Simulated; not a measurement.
# V2Cl2Ge2, HSE06: a self-consistent calculation at fixed positions

Program: an electronic-structure code (development build), plane waves with its own PAW datasets. The cell is a known structure type with other elements put in, at an estimated volume. It was generated, and needn't be a real material.

## Input

Lengths are in Å, energies in eV and positions fractional. Keys for the starting density, mixing and convergence are left out.

```yaml
crystal:
  lattice:
    - [4.023797, 0.0, 0.0]
    - [0.0, 3.512839, 0.0]
    - [0.0, 0.0, 8.420169]
  atoms:
    - { symbol: V, position: [0.0, 0.5, 0.1148] }
    - { symbol: V, position: [0.5, 0.0, 0.8852] }
    - { symbol: Cl, position: [0.0, 0.0, 0.3279] }
    - { symbol: Cl, position: [0.5, 0.5, 0.6721] }
    - { symbol: Ge, position: [0.0, 0.0, 0.9542] }
    - { symbol: Ge, position: [0.5, 0.5, 0.0458] }
kpoints:
  mp_grid: { grid: [3, 4, 1], shift: [0, 0, 0] }
magnetization:
  spin_polarized: false
scf:
  occupations: { method: gaussian, width: 0.1828 }
hamiltonian:
  pseudopotentials: { kind: paw }
  xc: hse06
basis:
  ecutwfc: 420
```

## Result

The hybrid ran on the mesh above. Its free energy and density were then corrected to a 5×5×2 mesh, by adding the change that a PBE run showed between the two meshes.

- Free energy: -16569.8960 eV per cell, -2761.6493 eV per atom (its zero depends on the PAW datasets)
- Valence electrons: 68
- k-points at the start of the run: 6
- Spin: not polarised

Electrons near each atom are the smooth valence density's integral over a sphere (radii in Å: V 1.40, Cl 1.28, Ge 1.40). The spheres may overlap, only waves up to 11 Å⁻¹ are summed, and the values aren't ionic charges.

| Atom | Electrons |
|---|---|
| V 1 | 13.14 |
| V 2 | 13.14 |
| Cl 3 | 6.19 |
| Cl 4 | 6.19 |
| Ge 5 | 14.15 |
| Ge 6 | 14.15 |

Long-wave Fourier components of the smooth valence density, as its integral over the cell times exp(-iG·r), in electrons:

| h k l | d, Å | Re | Im |
|---|---|---|---|
| 0 0 1 | 8.420 | 37.4 | 0.00 |
| 0 0 2 | 4.210 | 16.4 | 0.00 |
| 1 0 1 | 3.631 | 0.00 | -13.9 |
| 1 0 -1 | 3.631 | 0.00 | 13.9 |
| 0 1 1 | 3.242 | 0.00 | 10.3 |
| 0 1 -1 | 3.242 | 0.00 | -10.3 |
| 1 0 2 | 2.909 | 0.00 | -0.41 |
| 1 0 -2 | 2.909 | 0.00 | 0.41 |
| 0 0 3 | 2.807 | 9.81 | 0.00 |
| 0 1 2 | 2.697 | 0.00 | 30.0 |
| 0 1 -2 | 2.697 | 0.00 | -30.0 |
| 1 1 0 | 2.646 | 8.52 | 0.00 |
| 1 -1 0 | 2.646 | 8.52 | 0.00 |
| 1 1 1 | 2.525 | 3.36 | 0.00 |

This state isn't known to be the ground state.
